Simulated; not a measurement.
# Hg2Ge4Si2Li, PBE: a self-consistent calculation at fixed positions

Program: an electronic-structure code (development build), plane waves with its own PAW datasets. The cell is a known structure type with other elements put in, then strained and with its atoms displaced. It was generated, and needn't be a real material.

## Input

Lengths are in Å, energies in eV and positions fractional. Keys for the starting density, mixing and convergence are left out.

```yaml
crystal:
  lattice:
    - [4.099329, 0.012472, 0.011895]
    - [2.017978, -10.396948, -0.045129]
    - [-0.012538, -0.021192, -4.27848]
  atoms:
    - { symbol: Hg, position: [0.17234, 0.658844, 0.05021] }
    - { symbol: Hg, position: [0.817482, 0.335285, 0.056614] }
    - { symbol: Ge, position: [0.076473, 0.869754, 0.518238] }
    - { symbol: Ge, position: [0.954661, 0.094602, 0.507429] }
    - { symbol: Ge, position: [0.41838, 0.113034, 0.986558] }
    - { symbol: Ge, position: [0.597329, 0.86001, 0.038145] }
    - { symbol: Si, position: [0.314101, 0.417307, 0.582338] }
    - { symbol: Si, position: [0.721894, 0.552535, 0.512805] }
    - { symbol: Li, position: [0.96775, 0.01302, 0.001265] }
kpoints:
  mp_grid: { grid: [5, 2, 4], shift: [0.0, 0.0, 0.5] }
magnetization:
  spin_polarized: false
scf:
  occupations: { method: fermi_dirac, width: 0.0533 }
  lower_state_search: "off"
hamiltonian:
  pseudopotentials: { kind: paw }
  xc: pbe
basis:
  ecutwfc: 420
```

## Result

- Free energy: -46278.8327 eV per cell, -5142.0925 eV per atom (its zero depends on the PAW datasets)
- Energy extrapolated to zero smearing: -46278.8159 eV per cell
- Valence electrons: 107
- k-points at the start of the run: 20
- Spin: not polarised

Electrons near each atom are the smooth valence density's integral over a sphere (radii in Å: Hg 1.40, Ge 1.40, Si 1.40, Li 1.40). The spheres may overlap, only waves up to 11 Å⁻¹ are summed, and the values aren't ionic charges.

| Atom | Electrons |
|---|---|
| Hg 1 | 18.52 |
| Hg 2 | 18.53 |
| Ge 3 | 12.86 |
| Ge 4 | 12.93 |
| Ge 5 | 12.79 |
| Ge 6 | 12.75 |
| Si 7 | 3.00 |
| Si 8 | 3.00 |
| Li 9 | 3.72 |

Long-wave Fourier components of the smooth valence density, as its integral over the cell times exp(-iG·r), in electrons:

| h k l | d, Å | Re | Im |
|---|---|---|---|
| 0 1 0 | 10.403 | 15.3 | 2.66 |
| 0 2 0 | 5.201 | -5.99 | 0.42 |
| 0 0 1 | 4.278 | 27.6 | -8.99 |
| 1 0 0 | 4.027 | 16.2 | -0.08 |
| 1 1 0 | 4.017 | 17.3 | 0.64 |
| 0 1 1 | 3.970 | -9.25 | 3.74 |
| 0 1 -1 | 3.943 | -12.9 | -5.40 |
| 1 -1 0 | 3.538 | -19.0 | -1.62 |
| 1 2 0 | 3.520 | -24.4 | -1.68 |
| 0 3 0 | 3.468 | 4.02 | -6.62 |
| 0 2 1 | 3.320 | -12.2 | 2.98 |
| 0 2 -1 | 3.288 | -16.6 | -7.10 |
| 1 0 -1 | 2.943 | -23.8 | 3.97 |
| 1 1 -1 | 2.934 | -20.3 | 1.81 |

This state isn't known to be the ground state.
